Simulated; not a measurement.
# Cr5VIr2, PBE: a self-consistent calculation at fixed positions

Program: an electronic-structure code (development build), plane waves with its own PAW datasets. The cell is a crystal's, with a point defect. It was generated, and needn't be a real material.

## Input

Lengths are in Å, energies in eV and positions fractional. Keys for the starting density, mixing and convergence are left out.

```yaml
crystal:
  lattice:
    - [4.658562, -0.011172, -0.013514]
    - [-0.011172, 4.646194, -9.5e-05]
    - [-0.013514, -9.5e-05, 4.645494]
  atoms:
    - { symbol: Cr, position: [0.251429, 0.998537, 0.494642] }
    - { symbol: V, position: [0.501084, 0.757926, 0.99745] }
    - { symbol: Cr, position: [0.756387, 0.984083, 0.498734] }
    - { symbol: Cr, position: [0.506488, 0.257777, 0.008519] }
    - { symbol: Cr, position: [0.991508, 0.505002, 0.752915] }
    - { symbol: Cr, position: [0.009089, 0.497092, 0.25782] }
    - { symbol: Ir, position: [0.996482, 0.999439, 0.009235] }
    - { symbol: Ir, position: [0.50162, 0.519568, 0.512969] }
kpoints:
  mp_grid: { grid: [4, 4, 4], shift: [0.0, 0.0, 0.5] }
magnetization:
  spin_polarized: false
scf:
  occupations: { method: fermi_dirac }
  lower_state_search: "off"
hamiltonian:
  pseudopotentials: { kind: paw }
  xc: pbe
basis:
  ecutwfc: 420
```

## Result

- Free energy: -43672.8053 eV per cell, -5459.1007 eV per atom (its zero depends on the PAW datasets)
- Energy extrapolated to zero smearing: -43672.6170 eV per cell
- Valence electrons: 117
- k-points at the start of the run: 32
- Spin: not polarised

Electrons near each atom are the smooth valence density's integral over a sphere (radii in Å: Cr 1.40, V 1.40, Ir 1.40). The spheres may overlap, only waves up to 11 Å⁻¹ are summed, and the values aren't ionic charges.

| Atom | Electrons |
|---|---|
| Cr 1 | 13.92 |
| V 2 | 12.81 |
| Cr 3 | 13.97 |
| Cr 4 | 13.89 |
| Cr 5 | 13.93 |
| Cr 6 | 13.92 |
| Ir 7 | 16.37 |
| Ir 8 | 16.39 |

Long-wave Fourier components of the smooth valence density, as its integral over the cell times exp(-iG·r), in electrons:

| h k l | d, Å | Re | Im |
|---|---|---|---|
| 1 0 0 | 4.659 | 1.39 | 0.93 |
| 0 1 0 | 4.646 | 0.01 | 2.07 |
| 0 0 1 | 4.645 | -1.40 | -0.62 |
| 1 0 -1 | 3.299 | 3.39 | 1.76 |
| 1 -1 0 | 3.298 | 2.57 | 0.17 |
| 0 1 -1 | 3.285 | 3.09 | -1.52 |
| 0 1 1 | 3.285 | 0.55 | -5.31 |
| 1 1 0 | 3.282 | 1.34 | 0.03 |
| 1 0 1 | 3.280 | 0.69 | -0.47 |
| 1 -1 -1 | 2.694 | -1.49 | -2.01 |
| 1 1 -1 | 2.686 | 0.21 | 2.23 |
| 1 -1 1 | 2.684 | -0.48 | -1.62 |
| 1 1 1 | 2.675 | 2.21 | 2.52 |
| 2 0 0 | 2.329 | 28.9 | 0.14 |

This state isn't known to be the ground state.
